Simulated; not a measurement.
# Bi2Y2F8, PBE: a self-consistent calculation at fixed positions

Program: an electronic-structure code (development build), plane waves with its own PAW datasets. The cell is disordered. It was generated, and needn't be a real material.

## Input

Lengths are in Å, energies in eV and positions fractional. Keys for the starting density, mixing and convergence are left out.

```yaml
crystal:
  lattice:
    - [6.788309, 0.152202, 0.205752]
    - [0.168435, 5.088874, 0.236874]
    - [0.711062, 0.090207, 6.11652]
  atoms:
    - { symbol: Bi, position: [0.824734, 0.493919, 0.094476] }
    - { symbol: Bi, position: [0.01784, 0.426862, 0.60713] }
    - { symbol: "Y", position: [0.670256, 0.960091, 0.668414] }
    - { symbol: "Y", position: [0.325141, 0.392294, 0.11108] }
    - { symbol: F, position: [0.545476, 0.699348, 0.337952] }
    - { symbol: F, position: [0.167289, 0.905855, 0.100436] }
    - { symbol: F, position: [0.287218, 0.730999, 0.475075] }
    - { symbol: F, position: [0.994004, 0.825362, 0.353224] }
    - { symbol: F, position: [0.476617, 0.883432, 0.092398] }
    - { symbol: F, position: [0.997997, 0.883783, 0.894523] }
    - { symbol: F, position: [0.800818, 0.016069, 0.214367] }
    - { symbol: F, position: [0.277321, 0.059438, 0.589213] }
kpoints:
  mp_grid: { grid: [3, 4, 3], shift: [0.5, 0.5, 0.0] }
magnetization:
  spin_polarized: false
scf:
  occupations: { method: fermi_dirac }
  lower_state_search: "off"
hamiltonian:
  pseudopotentials: { kind: paw }
  xc: pbe
basis:
  ecutwfc: 420
```

## Result

- Free energy: -38948.8826 eV per cell, -3245.7402 eV per atom (its zero depends on the PAW datasets)
- Energy extrapolated to zero smearing: -38948.8065 eV per cell
- Valence electrons: 108
- k-points at the start of the run: 18
- Spin: not polarised

Electrons near each atom are the smooth valence density's integral over a sphere (radii in Å: Bi 1.40, Y 1.40, F 0.96). The spheres may overlap, only waves up to 11 Å⁻¹ are summed, and the values aren't ionic charges.

| Atom | Electrons |
|---|---|
| Bi 1 | 12.61 |
| Bi 2 | 12.66 |
| Y 3 | 8.50 |
| Y 4 | 8.49 |
| F 5 | 6.65 |
| F 6 | 6.63 |
| F 7 | 6.61 |
| F 8 | 6.62 |
| F 9 | 6.64 |
| F 10 | 6.60 |
| F 11 | 6.63 |
| F 12 | 6.60 |

Long-wave Fourier components of the smooth valence density, as its integral over the cell times exp(-iG·r), in electrons:

| h k l | d, Å | Re | Im |
|---|---|---|---|
| 1 0 0 | 6.713 | 13.4 | -1.50 |
| 0 0 1 | 6.083 | 0.90 | -15.7 |
| 0 1 0 | 5.081 | 7.39 | 19.2 |
| 1 0 1 | 4.866 | 1.53 | 14.1 |
| 1 0 -1 | 4.218 | -3.27 | 1.01 |
| 1 1 0 | 4.148 | -5.57 | -5.58 |
| 0 1 1 | 4.014 | 10.7 | 0.81 |
| 1 -1 0 | 3.961 | -6.58 | 0.84 |
| 0 1 -1 | 3.794 | -10.9 | -4.59 |
| 1 1 1 | 3.664 | 2.82 | -10.6 |
| 1 -1 1 | 3.381 | 6.27 | -17.5 |
| 2 0 0 | 3.356 | 0.54 | 6.90 |
| 1 -1 -1 | 3.260 | 7.47 | -5.24 |
| 1 1 -1 | 3.231 | 6.44 | 11.8 |

This state isn't known to be the ground state.
